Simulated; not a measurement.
# Pd2SmAl3OsBr2O2H4, PBE: a self-consistent calculation at fixed positions

Program: an electronic-structure code (development build), plane waves with its own PAW datasets. The cell is a stack of two films. It was generated, and needn't be a real material.

## Input

Lengths are in Å, energies in eV and positions fractional. Keys for the starting density, mixing and convergence are left out.

```yaml
crystal:
  lattice:
    - [5.735461, -0.017311, 0.049977]
    - [0.190665, -3.971107, 0.034952]
    - [0.099755, -0.094364, 11.453686]
  atoms:
    - { symbol: Pd, position: [0.206656, 0.386254, 0.210693] }
    - { symbol: Pd, position: [0.705955, 0.382562, 0.350131] }
    - { symbol: Sm, position: [0.706744, 0.377945, 0.068909] }
    - { symbol: Al, position: [0.461814, 0.884263, 0.283095] }
    - { symbol: Al, position: [0.209319, 0.881008, 0.070571] }
    - { symbol: Al, position: [0.956257, 0.883737, 0.281771] }
    - { symbol: Os, position: [0.638941, 0.637158, 0.507775] }
    - { symbol: Br, position: [0.846192, 0.117299, 0.629636] }
    - { symbol: Br, position: [0.276994, 0.320955, 0.891335] }
    - { symbol: O, position: [0.760658, 0.758472, 0.891962] }
    - { symbol: O, position: [0.36122, 0.670663, 0.629446] }
    - { symbol: H, position: [0.943109, 0.663251, 0.897371] }
    - { symbol: H, position: [0.774466, 0.838042, 0.802473] }
    - { symbol: H, position: [0.178612, 0.773846, 0.624162] }
    - { symbol: H, position: [0.345355, 0.611379, 0.720262] }
kpoints:
  mp_grid: { grid: [3, 5, 2], shift: [0.0, 0.0, 0.0] }
magnetization:
  spin_polarized: false
scf:
  occupations: { method: fermi_dirac }
  lower_state_search: "off"
hamiltonian:
  pseudopotentials: { kind: paw }
  xc: pbe
basis:
  ecutwfc: 420
```

## Result

- Free energy: -41946.3207 eV per cell, -2796.4214 eV per atom (its zero depends on the PAW datasets)
- Energy extrapolated to zero smearing: -41945.7947 eV per cell
- Valence electrons: 107
- k-points at the start of the run: 16
- Spin: not polarised

Electrons near each atom are the smooth valence density's integral over a sphere (radii in Å: Pd 1.40, Sm 1.40, Al 1.40, Os 1.40, Br 1.40, O 0.95, H 0.66). The spheres may overlap, only waves up to 11 Å⁻¹ are summed, and the values aren't ionic charges.

| Atom | Electrons |
|---|---|
| Pd 1 | 17.48 |
| Pd 2 | 17.88 |
| Sm 3 | 13.64 |
| Al 4 | 2.19 |
| Al 5 | 2.05 |
| Al 6 | 2.18 |
| Os 7 | 14.96 |
| Br 8 | 6.07 |
| Br 9 | 6.08 |
| O 10 | 5.81 |
| O 11 | 5.83 |
| H 12 | 0.79 |
| H 13 | 0.82 |
| H 14 | 0.75 |
| H 15 | 0.83 |

Long-wave Fourier components of the smooth valence density, as its integral over the cell times exp(-iG·r), in electrons:

| h k l | d, Å | Re | Im |
|---|---|---|---|
| 0 0 1 | 11.451 | -4.93 | -23.1 |
| 1 0 0 | 5.727 | -12.0 | 21.0 |
| 0 0 2 | 5.726 | 1.22 | -3.80 |
| 1 0 1 | 5.157 | 11.1 | -11.7 |
| 1 0 -1 | 5.089 | 8.14 | -11.2 |
| 1 0 2 | 4.083 | -24.8 | 21.1 |
| 1 0 -2 | 4.016 | 3.25 | 24.5 |
| 0 1 0 | 3.970 | -34.7 | -10.1 |
| 0 0 3 | 3.817 | -0.52 | 11.8 |
| 0 1 1 | 3.771 | -19.0 | 6.90 |
| 0 1 -1 | 3.732 | 23.7 | -29.4 |
| 1 1 0 | 3.343 | 7.80 | -11.3 |
| 0 1 2 | 3.288 | -0.68 | 12.2 |
| 0 1 -2 | 3.237 | -0.39 | 12.0 |

This state isn't known to be the ground state.
